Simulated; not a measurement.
# F6PdZn, PBE +U with spin-orbit coupling: a self-consistent calculation at fixed positions

Program: an electronic-structure code (development build), plane waves with its own PAW datasets. The cell matches entry 1537400 of the Crystallography Open Database, at 1.026 times its volume per atom.

## Input

Lengths are in Å, energies in eV and positions fractional. Keys for the starting density, mixing and convergence are left out.

```yaml
crystal:
  lattice:
    - [2.496375, 4.323842, 0.0]
    - [-2.496375, 4.323842, 0.0]
    - [0.0, -2.882561, 4.60274]
  atoms:
    - { symbol: F, position: [0.244, 0.624, 0.775] }
    - { symbol: F, position: [0.907, 0.244, 0.775] }
    - { symbol: F, position: [0.624, 0.907, 0.775] }
    - { symbol: F, position: [0.756, 0.376, 0.225] }
    - { symbol: F, position: [0.093, 0.756, 0.225] }
    - { symbol: F, position: [0.376, 0.093, 0.225] }
    - { symbol: Pd, position: [0.0, 0.0, 0.0], spin: 1, spin_axis: [0.0, -0.53077, 0.84751] }
    - { symbol: Zn, position: [0.5, 0.5, 0.5] }
kpoints:
  mp_grid: { grid: [4, 4, 4], shift: [0.0, 0.0, 0.0] }
magnetization:
  noncollinear: true
  spin_orbit: true
scf:
  occupations: { method: fermi_dirac }
hamiltonian:
  pseudopotentials: { kind: paw_fr }
  xc: pbe
  hubbard:
    projectors: all-electron-ortho-atomic
    sites: [{ species: Pd, l: d, u_eff: 2.93 }]
basis:
  ecutwfc: 420
```

## Result

- Free energy: -15138.8610 eV per cell, -1892.3576 eV per atom (its zero depends on the PAW datasets)
- Energy extrapolated to zero smearing: -15138.8610 eV per cell
- Valence electrons: 72
- k-points at the start of the run: 36
- Spin: spinor wavefunctions, with every site's spin moment under 0.01 μB

Electrons near each atom are the smooth valence density's integral over a sphere (radii in Å: F 0.96, Pd 1.40, Zn 1.40). The spheres may overlap, only waves up to 11 Å⁻¹ are summed, and the values aren't ionic charges.

| Atom | Electrons |
|---|---|
| F 1 | 6.73 |
| F 2 | 6.73 |
| F 3 | 6.73 |
| F 4 | 6.73 |
| F 5 | 6.73 |
| F 6 | 6.73 |
| Pd 7 | 18.64 |
| Zn 8 | 11.17 |

Eigenvalues of the Hubbard occupation matrices (spin and orbital together):

- Pd 7 4d: 0.48 0.48 0.48 0.48 0.98 0.98 0.98 0.98 0.98 0.98

Long-wave Fourier components of the smooth valence density, as its integral over the cell times exp(-iG·r), in electrons:

| h k l | d, Å | Re | Im |
|---|---|---|---|
| 0 0 1 | 4.603 | 10.4 | 0.00 |
| 0 1 0 | 4.126 | 6.13 | 0.00 |
| 1 0 0 | 4.126 | 6.13 | 0.00 |
| 1 1 -1 | 4.126 | 6.13 | 0.00 |
| 0 1 -1 | 3.664 | 25.1 | 0.00 |
| 1 0 -1 | 3.664 | 25.1 | 0.00 |
| 1 1 0 | 3.664 | 25.1 | 0.00 |
| 0 1 1 | 2.698 | 15.9 | 0.00 |
| 1 0 1 | 2.698 | 15.9 | 0.00 |
| 1 1 -2 | 2.698 | 15.9 | 0.00 |
| 1 -1 0 | 2.496 | 3.14 | 0.00 |
| 1 2 -1 | 2.496 | 3.14 | 0.00 |
| 2 1 -1 | 2.496 | 3.14 | 0.00 |
| 0 1 -2 | 2.327 | 1.00 | 0.00 |

This state isn't known to be the ground state.
